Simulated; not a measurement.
# Ta2Se4Pb2, PBE: a self-consistent calculation at fixed positions

Program: an electronic-structure code (development build), plane waves with its own PAW datasets. The cell is disordered. It was generated, and needn't be a real material.

## Input

Lengths are in Å, energies in eV and positions fractional. Keys for the starting density, mixing and convergence are left out.

```yaml
crystal:
  lattice:
    - [5.265364, 0.958662, 0.518109]
    - [-0.908257, 6.337556, -0.147452]
    - [1.36104, -0.523227, 5.790405]
  atoms:
    - { symbol: Ta, position: [0.088785, 0.216213, 0.722651] }
    - { symbol: Ta, position: [0.703674, 0.183066, 0.263638] }
    - { symbol: Se, position: [0.243071, 0.953108, 0.202896] }
    - { symbol: Se, position: [0.782983, 0.866853, 0.622868] }
    - { symbol: Se, position: [0.050313, 0.504082, 0.3873] }
    - { symbol: Se, position: [0.423126, 0.42699, 0.969398] }
    - { symbol: Pb, position: [0.685538, 0.690552, 0.206933] }
    - { symbol: Pb, position: [0.241283, 0.742129, 0.749908] }
kpoints:
  mp_grid: { grid: [4, 3, 3], shift: [0.5, 0.5, 0.0] }
magnetization:
  spin_polarized: false
scf:
  occupations: { method: fermi_dirac }
  lower_state_search: "off"
hamiltonian:
  pseudopotentials: { kind: paw }
  xc: pbe
basis:
  ecutwfc: 420
```

## Result

- Free energy: -65548.4403 eV per cell, -8193.5550 eV per atom (its zero depends on the PAW datasets)
- Energy extrapolated to zero smearing: -65548.3276 eV per cell
- Valence electrons: 118
- k-points at the start of the run: 18
- Spin: not polarised

Electrons near each atom are the smooth valence density's integral over a sphere (radii in Å: Ta 1.40, Se 1.40, Pb 1.40). The spheres may overlap, only waves up to 11 Å⁻¹ are summed, and the values aren't ionic charges.

| Atom | Electrons |
|---|---|
| Ta 1 | 10.69 |
| Ta 2 | 10.69 |
| Se 3 | 14.95 |
| Se 4 | 15.01 |
| Se 5 | 14.98 |
| Se 6 | 14.95 |
| Pb 7 | 12.08 |
| Pb 8 | 12.03 |

Long-wave Fourier components of the smooth valence density, as the integral over the cell of the density times exp(-iG·r), in electrons:

| h k l | d, Å | Re | Im |
|---|---|---|---|
| 0 1 0 | 6.318 | -2.03 | 11.2 |
| 0 0 1 | 5.621 | -2.39 | -9.80 |
| 1 0 0 | 5.110 | 6.11 | -7.56 |
| 0 1 -1 | 4.578 | -3.54 | -8.85 |
| 1 0 1 | 4.545 | -15.3 | -7.69 |
| 1 1 0 | 4.144 | -1.41 | 4.55 |
| 0 1 1 | 3.902 | -7.70 | -5.43 |
| 1 -1 0 | 3.822 | 5.74 | 5.21 |
| 1 -1 1 | 3.791 | -3.22 | 4.74 |
| 1 1 1 | 3.596 | 8.49 | 1.63 |
| 1 0 -1 | 3.306 | -27.3 | -15.4 |
| 0 2 0 | 3.159 | 1.92 | 11.7 |
| 1 1 -1 | 3.124 | 29.8 | -10.0 |
| 0 2 -1 | 2.963 | 11.5 | 20.9 |

This state isn't known to be the ground state.
